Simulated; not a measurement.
# RbBeH3, PBE: a self-consistent calculation at fixed positions

Program: an electronic-structure code (development build), plane waves with its own PAW datasets. The cell is a known structure type with other elements put in, at an estimated volume. It was generated, and needn't be a real material.

## Input

Lengths are in Å, energies in eV and positions fractional. Keys for the starting density, mixing and convergence are left out.

```yaml
crystal:
  lattice:
    - [3.668733, 0.0, 0.0]
    - [0.0, 3.668733, 0.0]
    - [0.0, 0.0, 3.668733]
  atoms:
    - { symbol: Rb, position: [0.5, 0.5, 0.5] }
    - { symbol: Be, position: [0.0, 0.0, 0.0] }
    - { symbol: H, position: [0.0, 0.0, 0.5] }
    - { symbol: H, position: [0.5, 0.0, 0.0] }
    - { symbol: H, position: [0.0, 0.5, 0.0] }
kpoints:
  mp_grid: { grid: [5, 5, 5], shift: [0.0, 0.0, 0.0] }
magnetization:
  spin_polarized: false
scf:
  occupations: { method: fermi_dirac }
  lower_state_search: "off"
hamiltonian:
  pseudopotentials: { kind: paw }
  xc: pbe
basis:
  ecutwfc: 420
```

## Result

- Free energy: -3407.0226 eV per cell, -681.4045 eV per atom (its zero depends on the PAW datasets)
- Energy extrapolated to zero smearing: -3407.0224 eV per cell
- Valence electrons: 14
- k-points at the start of the run: 10
- Spin: not polarised

Electrons near each atom are the smooth valence density's integral over a sphere (radii in Å: Rb 1.40, Be 1.31, H 0.66). The spheres may overlap, only waves up to 11 Å⁻¹ are summed, and the values aren't ionic charges.

| Atom | Electrons |
|---|---|
| Rb 1 | 7.61 |
| Be 2 | 1.62 |
| H 3 | 0.66 |
| H 4 | 0.66 |
| H 5 | 0.66 |

Long-wave Fourier components of the smooth valence density, as its integral over the cell times exp(-iG·r), in electrons:

| h k l | d, Å | Re | Im |
|---|---|---|---|
| 0 0 1 | 3.669 | -3.64 | 0.00 |
| 0 1 0 | 3.669 | -3.64 | 0.00 |
| 1 0 0 | 3.669 | -3.64 | 0.00 |
| 0 1 1 | 2.594 | 2.95 | 0.00 |
| 0 1 -1 | 2.594 | 2.95 | 0.00 |
| 1 0 1 | 2.594 | 2.95 | 0.00 |
| 1 0 -1 | 2.594 | 2.95 | 0.00 |
| 1 1 0 | 2.594 | 2.95 | 0.00 |
| 1 -1 0 | 2.594 | 2.95 | 0.00 |
| 1 1 1 | 2.118 | -3.69 | 0.00 |
| 1 1 -1 | 2.118 | -3.69 | 0.00 |
| 1 -1 1 | 2.118 | -3.69 | 0.00 |
| 1 -1 -1 | 2.118 | -3.69 | 0.00 |
| 0 0 2 | 1.834 | 2.56 | 0.00 |

This state isn't known to be the ground state.
